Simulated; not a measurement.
# Rb2O6B2H2, BLYP: a self-consistent calculation at fixed positions

Program: an electronic-structure code (development build), plane waves with its own PAW datasets. The cell is a known structure type with other elements put in, then strained and with its atoms displaced. It was generated, and needn't be a real material.

## Input

Lengths are in Å, energies in eV and positions fractional. Keys for the starting density, mixing and convergence are left out.

```yaml
crystal:
  lattice:
    - [-0.256156, 5.944886, -0.009443]
    - [7.573724, 3.012909, -0.057934]
    - [1.023953, 0.013654, -3.978234]
  atoms:
    - { symbol: Rb, position: [0.333085, 0.322182, 0.705298] }
    - { symbol: Rb, position: [0.669274, 0.6765, 0.296632] }
    - { symbol: O, position: [0.798638, 0.376702, 0.901081] }
    - { symbol: O, position: [0.202719, 0.623073, 0.091968] }
    - { symbol: O, position: [0.717104, 0.149503, 0.26878] }
    - { symbol: O, position: [0.280528, 0.849176, 0.736982] }
    - { symbol: O, position: [0.098808, 0.153257, 0.259128] }
    - { symbol: O, position: [0.904182, 0.840295, 0.73555] }
    - { symbol: B, position: [0.883514, 0.231947, 0.129411] }
    - { symbol: B, position: [0.113417, 0.769534, 0.862177] }
    - { symbol: H, position: [0.807842, 0.047065, 0.447694] }
    - { symbol: H, position: [0.197786, 0.9534, 0.558098] }
kpoints:
  mp_grid: { grid: [3, 3, 5], shift: [0.5, 0.0, 0.0] }
magnetization:
  spin_polarized: false
scf:
  occupations: { method: cold, width: 0.1912 }
  lower_state_search: "off"
hamiltonian:
  pseudopotentials: { kind: paw }
  xc: blyp
basis:
  ecutwfc: 420
```

## Result

- Free energy: -10323.6418 eV per cell, -860.3035 eV per atom (its zero depends on the PAW datasets)
- Energy extrapolated to zero smearing: -10323.6834 eV per cell
- Valence electrons: 62
- k-points at the start of the run: 23
- Spin: not polarised

Electrons near each atom are the smooth valence density's integral over a sphere (radii in Å: Rb 1.40, O 0.95, B 1.15, H 0.66). The spheres may overlap, only waves up to 11 Å⁻¹ are summed, and the values aren't ionic charges.

| Atom | Electrons |
|---|---|
| Rb 1 | 7.45 |
| Rb 2 | 7.45 |
| O 3 | 5.82 |
| O 4 | 5.79 |
| O 5 | 5.97 |
| O 6 | 6.00 |
| O 7 | 5.82 |
| O 8 | 5.86 |
| B 9 | 6.20 |
| B 10 | 6.44 |
| H 11 | 1.06 |
| H 12 | 1.07 |

Long-wave Fourier components of the smooth valence density, as its integral over the cell times exp(-iG·r), in electrons:

| h k l | d, Å | Re | Im |
|---|---|---|---|
| 0 1 0 | 7.440 | 0.41 | 0.11 |
| 1 0 0 | 5.594 | 7.28 | -0.03 |
| 1 1 0 | 5.452 | 8.80 | 0.10 |
| 0 0 1 | 3.971 | 4.66 | 0.30 |
| 0 1 1 | 3.948 | -12.5 | -0.31 |
| 1 -1 0 | 3.881 | 0.23 | -0.43 |
| 1 2 0 | 3.740 | 1.53 | -0.08 |
| 0 2 0 | 3.720 | -15.3 | -0.20 |
| 1 0 -1 | 3.390 | -4.05 | -0.57 |
| 1 1 1 | 3.370 | -1.01 | -0.09 |
| 0 1 -1 | 3.181 | -0.05 | 0.24 |
| 0 2 1 | 3.146 | -30.1 | -0.53 |
| 1 0 1 | 3.105 | 11.6 | -0.20 |
| 1 -1 -1 | 3.099 | -21.8 | 0.40 |

This state isn't known to be the ground state.
